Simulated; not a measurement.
# GaNi2Hf, r2SCAN: a self-consistent calculation at fixed positions

Program: an electronic-structure code (development build), plane waves with its own PAW datasets. The cell is strained, with displaced atoms. It was generated, and needn't be a real material.

## Input

Lengths are in Å, energies in eV and positions fractional. Keys for the starting density, mixing and convergence are left out.

```yaml
crystal:
  lattice:
    - [0.074039, 2.950209, 3.001569]
    - [3.261543, -0.035179, 3.110787]
    - [3.146096, 2.94398, 0.080268]
  atoms:
    - { symbol: Ga, position: [0.991339, 0.046297, 0.030126] }
    - { symbol: Ni, position: [0.235081, 0.241437, 0.361944] }
    - { symbol: Ni, position: [0.736345, 0.75326, 0.763003] }
    - { symbol: Hf, position: [0.518438, 0.420185, 0.606207] }
kpoints:
  mp_grid: { grid: [5, 5, 5], shift: [0.0, 0.0, 0.5] }
magnetization:
  spin_polarized: false
scf:
  occupations: { method: fermi_dirac }
  lower_state_search: "off"
hamiltonian:
  pseudopotentials: { kind: paw }
  xc: r2scan
basis:
  ecutwfc: 500
```

## Result

- Free energy: -31215.2614 eV per cell, -7803.8154 eV per atom (its zero depends on the PAW datasets)
- Energy extrapolated to zero smearing: -31215.2235 eV per cell
- Valence electrons: 75
- k-points at the start of the run: 63
- Spin: not polarised

Electrons near each atom are the smooth valence density's integral over a sphere (radii in Å: Ga 1.40, Ni 1.38, Hf 1.40). The spheres may overlap, only waves up to 11 Å⁻¹ are summed, and the values aren't ionic charges.

| Atom | Electrons |
|---|---|
| Ga 1 | 12.45 |
| Ni 2 | 18.00 |
| Ni 3 | 17.95 |
| Hf 4 | 24.25 |

Long-wave Fourier components of the smooth valence density, as the integral over the cell of the density times exp(-iG·r), in electrons:

| h k l | d, Å | Re | Im |
|---|---|---|---|
| 0 1 0 | 3.613 | -6.30 | -12.2 |
| 1 1 1 | 3.558 | -1.89 | -0.97 |
| 1 0 0 | 3.450 | -8.89 | 2.74 |
| 0 0 1 | 3.442 | -13.5 | 13.3 |
| 0 1 1 | 3.162 | 0.99 | 2.63 |
| 1 1 0 | 3.012 | -2.21 | 1.52 |
| 1 0 1 | 2.964 | -3.57 | -5.69 |
| 1 2 1 | 2.251 | 40.6 | -7.93 |
| 1 -1 0 | 2.177 | 40.1 | -3.54 |
| 1 1 2 | 2.149 | 28.0 | -26.5 |
| 0 1 -1 | 2.122 | 31.2 | 19.4 |
| 1 0 -1 | 2.117 | 36.5 | 18.2 |
| 2 1 1 | 2.103 | 39.1 | -11.6 |
| 0 2 1 | 1.929 | -1.68 | -10.2 |

This state isn't known to be the ground state. Spin polarisation was switched off, and a magnetic state may lie much lower.
